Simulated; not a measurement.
# V2O6Ca2, PBE +U: a self-consistent calculation at fixed positions

Program: an electronic-structure code (development build), plane waves with its own PAW datasets. The cell is a known structure type with other elements put in, at an estimated volume. It was generated, and needn't be a real material.

## Input

Lengths are in Å, energies in eV and positions fractional. Keys for the starting density, mixing and convergence are left out.

```yaml
crystal:
  lattice:
    - [0.0, 3.94551692, 3.94551692]
    - [3.94551692, 0.0, 3.94551692]
    - [3.94551692, 3.94551692, 0.0]
  symmetry: { detect: false, time_reversal: true }
  atoms:
    - { symbol: V, position: [0.0, 0.0, 0.0], spin: 1.0 }
    - { symbol: V, position: [0.5, 0.5, 0.5], spin: 1.0 }
    - { symbol: O, position: [0.75, 0.25, 0.25] }
    - { symbol: O, position: [0.25, 0.75, 0.75] }
    - { symbol: O, position: [0.25, 0.75, 0.25] }
    - { symbol: O, position: [0.75, 0.25, 0.75] }
    - { symbol: O, position: [0.25, 0.25, 0.75] }
    - { symbol: O, position: [0.75, 0.75, 0.25] }
    - { symbol: Ca, position: [0.25, 0.25, 0.25] }
    - { symbol: Ca, position: [0.75, 0.75, 0.75] }
kpoints:
  mp_grid: { grid: [4, 4, 4], shift: [0.0, 0.0, 0.0] }
magnetization:
  spin_polarized: true
scf:
  occupations: { method: gaussian, width: 0.032 }
hamiltonian:
  pseudopotentials: { kind: paw }
  xc: pbe
  hubbard:
    projectors: all-electron-ortho-atomic
    sites: [{ species: V, l: d, u_eff: 3.39 }]
basis:
  ecutwfc: 420
```

## Result

- Free energy: -12868.2489 eV per cell, -1286.8249 eV per atom (its zero depends on the PAW datasets)
- Energy extrapolated to zero smearing: -12868.2487 eV per cell
- Valence electrons: 82
- k-points at the start of the run: 36
- Spin: collinear
- Total spin moment of the cell: about 2.0 μB

Electrons near each atom are the smooth valence density's integral over a sphere (radii in Å: V 1.40, O 0.95, Ca 1.40). The spheres may overlap, only waves up to 11 Å⁻¹ are summed, and the values aren't ionic charges. The spin moments are the program's own, from other spheres that don't overlap.

| Atom | Electrons | Spin moment, μB |
|---|---|---|
| V 1 | 12.91 | 0.87 |
| V 2 | 12.91 | 0.87 |
| O 3 | 5.68 | -0.03 |
| O 4 | 5.68 | -0.03 |
| O 5 | 5.68 | -0.03 |
| O 6 | 5.68 | -0.03 |
| O 7 | 5.68 | -0.03 |
| O 8 | 5.68 | -0.03 |
| Ca 9 | 8.29 | 0.00 |
| Ca 10 | 8.29 | 0.00 |

Long-wave Fourier components of the smooth valence density, as the integral over the cell of the density times exp(-iG·r), in electrons:

| h k l | d, Å | Re | Im |
|---|---|---|---|
| 1 1 0 | 3.946 | 15.9 | 0.00 |
| 0 1 1 | 3.946 | 15.9 | 0.00 |
| 1 0 1 | 3.946 | 15.9 | 0.00 |
| 1 -1 0 | 2.790 | 17.3 | 0.00 |
| 0 1 -1 | 2.790 | 17.2 | 0.00 |
| 1 0 -1 | 2.790 | 17.3 | 0.00 |
| 1 2 1 | 2.790 | 17.2 | 0.00 |
| 2 1 1 | 2.790 | 17.3 | 0.00 |
| 1 1 2 | 2.790 | 17.2 | 0.00 |
| 1 -1 1 | 2.379 | 0.03 | 0.00 |
| 1 -1 -1 | 2.379 | -0.08 | 0.00 |
| 0 2 1 | 2.379 | -0.02 | 0.00 |
| 1 1 -1 | 2.379 | -0.08 | 0.00 |
| 2 0 1 | 2.379 | 0.08 | 0.00 |

This state isn't known to be the ground state.
